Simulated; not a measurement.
# Yb3Ge6Al6, PBE: a self-consistent calculation at fixed positions

Program: an electronic-structure code (development build), plane waves with its own PAW datasets. The cell is a slab in vacuum. It was generated, and needn't be a real material.

## Input

Lengths are in Å, energies in eV and positions fractional. Keys for the starting density, mixing and convergence are left out.

```yaml
crystal:
  lattice:
    - [4.252684, 0.0, 0.0]
    - [-0.006927, -7.193587, 0.0]
    - [0.0, 0.0, 26.79982065]
  atoms:
    - { symbol: Yb, position: [0.449314, 0.018326, 0.40976273] }
    - { symbol: Yb, position: [0.915733, 0.002294, 0.54290443] }
    - { symbol: Yb, position: [0.393882, 0.012121, 0.6828337] }
    - { symbol: Ge, position: [0.398527, 0.264765, 0.3171663] }
    - { symbol: Ge, position: [0.899005, 0.2653, 0.45048646] }
    - { symbol: Ge, position: [0.436467, 0.26818, 0.59072042] }
    - { symbol: Ge, position: [0.915389, 0.748195, 0.362187] }
    - { symbol: Ge, position: [0.414614, 0.752928, 0.50221726] }
    - { symbol: Ge, position: [0.941648, 0.745044, 0.63335933] }
    - { symbol: Al, position: [0.408633, 0.631159, 0.31798896] }
    - { symbol: Al, position: [0.9219, 0.654039, 0.45542937] }
    - { symbol: Al, position: [0.439707, 0.645234, 0.58901417] }
    - { symbol: Al, position: [0.929083, 0.389523, 0.35897385] }
    - { symbol: Al, position: [0.409259, 0.374904, 0.49886221] }
    - { symbol: Al, position: [0.93956, 0.375938, 0.63769983] }
kpoints:
  mp_grid: { grid: [4, 3, 1], shift: [0.0, 0.0, 0.0] }
magnetization:
  spin_polarized: false
scf:
  occupations: { method: fermi_dirac, width: 0.0597 }
  lower_state_search: "off"
hamiltonian:
  pseudopotentials: { kind: paw }
  xc: pbe
efield:
  axis: 3
  dipole_correction: true
basis:
  ecutwfc: 420
```

## Result

- Free energy: -70381.2190 eV per cell, -4692.0813 eV per atom (its zero depends on the PAW datasets)
- Energy extrapolated to zero smearing: -70381.1403 eV per cell
- Valence electrons: 174
- k-points at the start of the run: 7
- Spin: not polarised

Electrons near each atom are the smooth valence density's integral over a sphere (radii in Å: Yb 1.40, Ge 1.40, Al 1.40). The spheres may overlap, only waves up to 11 Å⁻¹ are summed, and the values aren't ionic charges.

| Atom | Electrons |
|---|---|
| Yb 1 | 22.02 |
| Yb 2 | 22.02 |
| Yb 3 | 21.95 |
| Ge 4 | 12.85 |
| Ge 5 | 13.10 |
| Ge 6 | 13.09 |
| Ge 7 | 13.06 |
| Ge 8 | 13.18 |
| Ge 9 | 13.03 |
| Al 10 | 1.93 |
| Al 11 | 2.02 |
| Al 12 | 2.11 |
| Al 13 | 2.10 |
| Al 14 | 2.01 |
| Al 15 | 1.92 |

Long-wave Fourier components of the smooth valence density, as its integral over the cell times exp(-iG·r), in electrons:

| h k l | d, Å | Re | Im |
|---|---|---|---|
| 0 0 1 | 26.800 | -129 | 3.78 |
| 0 0 2 | 13.400 | 35.8 | -2.03 |
| 0 0 3 | 8.933 | 27.3 | -3.39 |
| 0 1 0 | 7.194 | 52.5 | -3.78 |
| 0 1 1 | 6.948 | -46.2 | 16.6 |
| 0 1 -1 | 6.948 | -31.4 | -14.4 |
| 0 0 4 | 6.700 | -26.7 | 4.82 |
| 0 1 2 | 6.338 | 17.4 | -6.20 |
| 0 1 -2 | 6.338 | 5.37 | 10.7 |
| 0 1 3 | 5.603 | 6.57 | -13.1 |
| 0 1 -3 | 5.603 | 3.82 | 13.2 |
| 0 0 5 | 5.360 | -3.78 | 2.12 |
| 0 1 4 | 4.903 | -6.59 | 15.9 |
| 0 1 -4 | 4.903 | 0.61 | -23.5 |

This state isn't known to be the ground state.
